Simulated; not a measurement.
# F5CdAg, a composed functional: a self-consistent calculation at fixed positions

Program: an electronic-structure code (development build), plane waves with its own PAW datasets. The cell is a crystal's, with a point defect. It was generated, and needn't be a real material.

## Input

Lengths are in Å, energies in eV and positions fractional. Keys for the starting density, mixing and convergence are left out.

```yaml
crystal:
  lattice:
    - [5.087497, -0.040203, -0.036445]
    - [-2.578565, 4.707662, 0.09841]
    - [-2.590064, 1.670805, 4.936368]
  atoms:
    - { symbol: F, position: [0.27192, 0.090012, 0.759184] }
    - { symbol: F, position: [0.877913, 0.390779, 0.78174] }
    - { symbol: F, position: [0.633782, 0.781147, 0.800047] }
    - { symbol: F, position: [0.730834, 0.942883, 0.160198] }
    - { symbol: F, position: [0.07285, 0.627875, 0.198786] }
    - { symbol: Cd, position: [0.496206, 0.519973, 0.483601] }
    - { symbol: Ag, position: [0.963991, 0.939441, 0.019405] }
kpoints:
  mp_grid: { grid: [4, 4, 4], shift: [0.0, 0.5, 0.5] }
magnetization:
  spin_polarized: false
scf:
  occupations: { method: fermi_dirac }
  lower_state_search: "off"
hamiltonian:
  pseudopotentials: { kind: paw }
  xc: { exchange: r2scan, correlation: pbesol }
basis:
  ecutwfc: 500
```

## Result

- Free energy: -19936.8733 eV per cell, -2848.1248 eV per atom (its zero depends on the PAW datasets)
- Energy extrapolated to zero smearing: -19936.7604 eV per cell
- Valence electrons: 74
- k-points at the start of the run: 32
- Spin: not polarised

Electrons near each atom are the smooth valence density's integral over a sphere (radii in Å: F 0.96, Cd 1.40, Ag 1.40). The spheres may overlap, only waves up to 11 Å⁻¹ are summed, and the values aren't ionic charges.

| Atom | Electrons |
|---|---|
| F 1 | 6.68 |
| F 2 | 6.70 |
| F 3 | 6.89 |
| F 4 | 6.85 |
| F 5 | 6.91 |
| Cd 6 | 18.54 |
| Ag 7 | 19.90 |

Long-wave Fourier components of the smooth valence density, as its integral over the cell times exp(-iG·r), in electrons:

| h k l | d, Å | Re | Im |
|---|---|---|---|
| 0 0 1 | 4.889 | 8.18 | 4.01 |
| 0 1 0 | 4.418 | 1.26 | 13.2 |
| 1 -1 -1 | 4.336 | -6.70 | -1.91 |
| 1 0 0 | 4.257 | 3.07 | 9.21 |
| 0 1 1 | 4.012 | 38.6 | 7.66 |
| 1 0 -1 | 3.792 | 29.1 | 12.8 |
| 1 -1 0 | 3.786 | 24.8 | 2.74 |
| 1 -1 -2 | 2.884 | 26.9 | -0.64 |
| 0 1 -1 | 2.840 | 17.8 | 5.06 |
| 1 0 1 | 2.834 | 25.6 | 2.20 |
| 1 -2 -1 | 2.679 | 11.7 | -8.55 |
| 1 1 0 | 2.644 | 9.37 | 2.91 |
| 2 -1 -1 | 2.543 | 9.55 | 6.31 |
| 0 1 2 | 2.526 | 0.57 | -4.20 |

This state isn't known to be the ground state.
